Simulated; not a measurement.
# MoF6, PBE: a self-consistent calculation at fixed positions

Program: an electronic-structure code (development build), plane waves with its own PAW datasets. The system is an isolated atom, molecule or cluster in a periodic box.

## Input

Lengths are in Å, energies in eV and positions fractional. Keys for the starting density, mixing and convergence are left out.

```yaml
crystal:
  lattice:
    - [11.039061, 0.0, 0.0]
    - [0.0, 11.261507, 0.0]
    - [0.0, 0.0, 10.607033]
  atoms:
    - { symbol: Mo, position: [0.50185546, 0.497085646, 0.500438015] }
    - { symbol: F, position: [0.655240088, 0.531640951, 0.396227767] }
    - { symbol: F, position: [0.60136379, 0.417874426, 0.641197917] }
    - { symbol: F, position: [0.344759912, 0.46683396, 0.604892963] }
    - { symbol: F, position: [0.395590933, 0.577263246, 0.358802083] }
    - { symbol: F, position: [0.479440163, 0.337949933, 0.411351204] }
    - { symbol: F, position: [0.516692576, 0.662050067, 0.586161322] }
kpoints:
  mp_grid: { grid: [1, 1, 1], shift: [0.0, 0.0, 0.0] }
magnetization:
  spin_polarized: false
scf:
  occupations: { method: fermi_dirac, width: 0.0492 }
  lower_state_search: "off"
hamiltonian:
  pseudopotentials: { kind: paw }
  xc: pbe
basis:
  ecutwfc: 420
```

## Result

- Free energy: -9803.7391 eV per cell, -1400.5342 eV per atom (its zero depends on the PAW datasets)
- Energy extrapolated to zero smearing: -9803.7391 eV per cell
- Valence electrons: 56
- k-points at the start of the run: 1
- Spin: not polarised

Electrons near each atom are the smooth valence density's integral over a sphere (radii in Å: Mo 1.40, F 0.96). The spheres may overlap, only waves up to 11 Å⁻¹ are summed, and the values aren't ionic charges.

| Atom | Electrons |
|---|---|
| Mo 1 | 12.17 |
| F 2 | 6.54 |
| F 3 | 6.54 |
| F 4 | 6.53 |
| F 5 | 6.53 |
| F 6 | 6.55 |
| F 7 | 6.54 |

Long-wave Fourier components of the smooth valence density, as its integral over the cell times exp(-iG·r), in electrons:

| h k l | d, Å | Re | Im |
|---|---|---|---|
| 0 1 0 | 11.261 | -45.8 | -0.46 |
| 1 0 0 | 11.039 | -45.3 | -0.15 |
| 0 0 1 | 10.607 | -44.2 | -0.02 |
| 1 1 0 | 7.883 | 36.4 | 0.51 |
| 1 -1 0 | 7.883 | 35.8 | -0.29 |
| 0 1 1 | 7.721 | 36.8 | 0.38 |
| 0 1 -1 | 7.721 | 35.4 | 0.25 |
| 1 0 1 | 7.649 | 36.0 | 0.02 |
| 1 0 -1 | 7.649 | 36.6 | 0.09 |
| 1 1 1 | 6.327 | -28.1 | -0.21 |
| 1 1 -1 | 6.327 | -28.7 | -0.36 |
| 1 -1 1 | 6.327 | -31.1 | 0.17 |
| 1 -1 -1 | 6.327 | -27.7 | 0.35 |
| 0 2 0 | 5.631 | 24.1 | 0.71 |

This state isn't known to be the ground state.
